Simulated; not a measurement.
# Zn6As2, LDA: a self-consistent calculation at fixed positions

Program: an electronic-structure code (development build), plane waves with its own PAW datasets. The cell is a known structure type with other elements put in, then strained and with its atoms displaced. It was generated, and needn't be a real material.

## Input

Lengths are in Å, energies in eV and positions fractional. Keys for the starting density, mixing and convergence are left out.

```yaml
crystal:
  lattice:
    - [4.827209, -0.046141, -0.129782]
    - [-0.046141, 4.988487, -0.043897]
    - [-0.129782, -0.043897, 4.96678]
  atoms:
    - { symbol: Zn, position: [0.276446, 0.046613, 0.5596] }
    - { symbol: Zn, position: [0.515725, 0.762602, 0.963423] }
    - { symbol: Zn, position: [0.74148, 0.00309, 0.477912] }
    - { symbol: Zn, position: [0.489894, 0.261638, 0.967026] }
    - { symbol: Zn, position: [0.995489, 0.500038, 0.731068] }
    - { symbol: Zn, position: [0.957136, 0.508624, 0.241965] }
    - { symbol: As, position: [0.001152, 0.948796, 0.990696] }
    - { symbol: As, position: [0.562518, 0.48469, 0.493096] }
kpoints:
  mp_grid: { grid: [4, 4, 4], shift: [0.0, 0.0, 0.0] }
magnetization:
  spin_polarized: false
scf:
  occupations: { method: fermi_dirac }
  lower_state_search: "off"
hamiltonian:
  pseudopotentials: { kind: paw }
  xc: lda
basis:
  ecutwfc: 420
```

## Result

- Free energy: -29022.2862 eV per cell, -3627.7858 eV per atom (its zero depends on the PAW datasets)
- Energy extrapolated to zero smearing: -29022.2364 eV per cell
- Valence electrons: 102
- k-points at the start of the run: 36
- Spin: not polarised

Electrons near each atom are the smooth valence density's integral over a sphere (radii in Å: Zn 1.40, As 1.40). The spheres may overlap, only waves up to 11 Å⁻¹ are summed, and the values aren't ionic charges.

| Atom | Electrons |
|---|---|
| Zn 1 | 11.51 |
| Zn 2 | 11.48 |
| Zn 3 | 11.48 |
| Zn 4 | 11.43 |
| Zn 5 | 11.53 |
| Zn 6 | 11.50 |
| As 7 | 14.18 |
| As 8 | 14.31 |

Long-wave Fourier components of the smooth valence density, as its integral over the cell times exp(-iG·r), in electrons:

| h k l | d, Å | Re | Im |
|---|---|---|---|
| 0 1 0 | 4.987 | -0.95 | 0.17 |
| 0 0 1 | 4.961 | -0.40 | 6.96 |
| 1 0 0 | 4.822 | -1.62 | 8.23 |
| 1 0 -1 | 3.553 | -2.13 | -1.48 |
| 0 1 -1 | 3.550 | 3.94 | 4.06 |
| 1 -1 0 | 3.501 | 4.29 | -11.8 |
| 0 1 1 | 3.485 | 5.87 | 10.2 |
| 1 1 0 | 3.433 | -2.90 | -0.94 |
| 1 0 1 | 3.369 | 11.2 | -7.47 |
| 1 -1 -1 | 2.896 | 0.57 | 0.31 |
| 1 1 -1 | 2.892 | 0.70 | 6.35 |
| 1 -1 1 | 2.826 | 3.60 | 1.33 |
| 1 1 1 | 2.759 | 4.89 | 2.94 |
| 0 2 0 | 2.494 | 29.6 | 3.95 |

This state isn't known to be the ground state.
